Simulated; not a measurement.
# Nb2Te8, r2SCAN: a self-consistent calculation at fixed positions

Program: an electronic-structure code (development build), plane waves with its own PAW datasets. The cell is strained, with displaced atoms. It was generated, and needn't be a real material.

## Input

Lengths are in Å, energies in eV and positions fractional. Keys for the starting density, mixing and convergence are left out.

```yaml
crystal:
  lattice:
    - [6.575102, -0.003616, 0.081691]
    - [-0.003616, 6.76086, -4.5e-05]
    - [0.085383, -4.7e-05, 6.8126]
  atoms:
    - { symbol: Nb, position: [0.009303, 0.99587, 0.241252] }
    - { symbol: Nb, position: [0.011547, 0.975897, 0.755504] }
    - { symbol: Te, position: [0.142307, 0.325651, 0.990808] }
    - { symbol: Te, position: [0.678645, 0.143401, 0.032534] }
    - { symbol: Te, position: [0.867813, 0.714779, 0.986469] }
    - { symbol: Te, position: [0.337123, 0.83846, 0.02959] }
    - { symbol: Te, position: [0.846457, 0.322862, 0.494508] }
    - { symbol: Te, position: [0.320489, 0.149212, 0.51699] }
    - { symbol: Te, position: [0.129984, 0.657951, 0.518051] }
    - { symbol: Te, position: [0.654106, 0.857569, 0.497131] }
kpoints:
  mp_grid: { grid: [3, 3, 3], shift: [0.5, 0.0, 0.5] }
magnetization:
  spin_polarized: false
scf:
  occupations: { method: fermi_dirac }
  lower_state_search: "off"
hamiltonian:
  pseudopotentials: { kind: paw }
  xc: r2scan
basis:
  ecutwfc: 500
```

## Result

- Free energy: -65088.2517 eV per cell, -6508.8252 eV per atom (its zero depends on the PAW datasets)
- Energy extrapolated to zero smearing: -65088.1871 eV per cell
- Valence electrons: 154
- k-points at the start of the run: 14
- Spin: not polarised

Electrons near each atom are the smooth valence density's integral over a sphere (radii in Å: Nb 1.40, Te 1.40). The spheres may overlap, only waves up to 11 Å⁻¹ are summed, and the values aren't ionic charges.

| Atom | Electrons |
|---|---|
| Nb 1 | 11.25 |
| Nb 2 | 11.31 |
| Te 3 | 14.05 |
| Te 4 | 14.06 |
| Te 5 | 14.23 |
| Te 6 | 14.08 |
| Te 7 | 14.03 |
| Te 8 | 14.08 |
| Te 9 | 14.09 |
| Te 10 | 14.04 |

Long-wave Fourier components of the smooth valence density, as its integral over the cell times exp(-iG·r), in electrons:

| h k l | d, Å | Re | Im |
|---|---|---|---|
| 0 0 1 | 6.811 | 0.62 | -1.09 |
| 0 1 0 | 6.761 | 32.1 | 2.92 |
| 1 0 0 | 6.574 | 30.6 | -1.21 |
| 0 1 1 | 4.798 | 1.73 | -0.37 |
| 0 1 -1 | 4.798 | 5.66 | 6.43 |
| 1 0 1 | 4.790 | 5.25 | 3.41 |
| 1 -1 0 | 4.716 | -8.45 | 1.50 |
| 1 1 0 | 4.710 | -8.36 | 4.00 |
| 1 0 -1 | 4.672 | -0.76 | -4.07 |
| 1 -1 1 | 3.910 | 7.00 | 7.27 |
| 1 1 1 | 3.907 | 1.50 | -0.68 |
| 1 -1 -1 | 3.845 | 0.15 | -1.89 |
| 1 1 -1 | 3.842 | 6.35 | 7.83 |
| 0 0 2 | 3.405 | 65.1 | -8.67 |

This state isn't known to be the ground state.
